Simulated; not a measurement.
# Rh2Nb6, r2SCANh: a self-consistent calculation at fixed positions

Program: an electronic-structure code (development build), plane waves with its own PAW datasets. The cell is a known structure type with other elements put in, at an estimated volume. It was generated, and needn't be a real material.

## Input

Lengths are in Å, energies in eV and positions fractional. Keys for the starting density, mixing and convergence are left out.

```yaml
crystal:
  lattice:
    - [5.028123, 0.0, 0.0]
    - [0.0, 5.028123, 0.0]
    - [0.0, 0.0, 5.028123]
  atoms:
    - { symbol: Rh, position: [0.0, 0.0, 0.0] }
    - { symbol: Rh, position: [0.5, 0.5, 0.5] }
    - { symbol: Nb, position: [0.25, 0.0, 0.5] }
    - { symbol: Nb, position: [0.5, 0.75, 0.0] }
    - { symbol: Nb, position: [0.75, 0.0, 0.5] }
    - { symbol: Nb, position: [0.5, 0.25, 0.0] }
    - { symbol: Nb, position: [0.0, 0.5, 0.75] }
    - { symbol: Nb, position: [0.0, 0.5, 0.25] }
kpoints:
  mp_grid: { grid: [2, 2, 2], shift: [0, 0, 0] }
magnetization:
  spin_polarized: false
scf:
  occupations: { method: methfessel_paxton, width: 0.1368 }
hamiltonian:
  pseudopotentials: { kind: paw }
  xc: r2scanh
basis:
  ecutwfc: 500
```

## Result

The hybrid ran on the mesh above. Its free energy and density were then corrected to a 4×4×4 mesh, by adding the change that an r2SCAN run showed between the two meshes.

- Free energy: -40211.0230 eV per cell, -5026.3779 eV per atom (its zero depends on the PAW datasets)
- Valence electrons: 112
- k-points at the start of the run: 4
- Spin: not polarised

Electrons near each atom are the smooth valence density's integral over a sphere (radii in Å: Rh 1.40, Nb 1.40). The spheres may overlap, only waves up to 11 Å⁻¹ are summed, and the values aren't ionic charges.

| Atom | Electrons |
|---|---|
| Rh 1 | 16.62 |
| Rh 2 | 16.62 |
| Nb 3 | 11.65 |
| Nb 4 | 11.65 |
| Nb 5 | 11.65 |
| Nb 6 | 11.65 |
| Nb 7 | 11.65 |
| Nb 8 | 11.65 |

Long-wave Fourier components of the smooth valence density, as its integral over the cell times exp(-iG·r), in electrons:

| h k l | d, Å | Re | Im |
|---|---|---|---|
| 0 1 1 | 3.555 | 8.18 | 0.00 |
| 0 1 -1 | 3.555 | 8.18 | 0.00 |
| 1 0 1 | 3.555 | 8.18 | 0.00 |
| 1 0 -1 | 3.555 | 8.18 | 0.00 |
| 1 1 0 | 3.555 | 8.18 | 0.00 |
| 1 -1 0 | 3.555 | 8.18 | 0.00 |
| 0 0 2 | 2.514 | 29.0 | 0.00 |
| 0 2 0 | 2.514 | 29.0 | 0.00 |
| 2 0 0 | 2.514 | 29.0 | 0.00 |
| 0 1 2 | 2.249 | 18.1 | 0.00 |
| 0 1 -2 | 2.249 | 18.1 | 0.00 |
| 0 2 1 | 2.249 | -18.1 | 0.00 |
| 0 2 -1 | 2.249 | -18.1 | 0.00 |
| 1 0 2 | 2.249 | -18.1 | 0.00 |

This state isn't known to be the ground state.
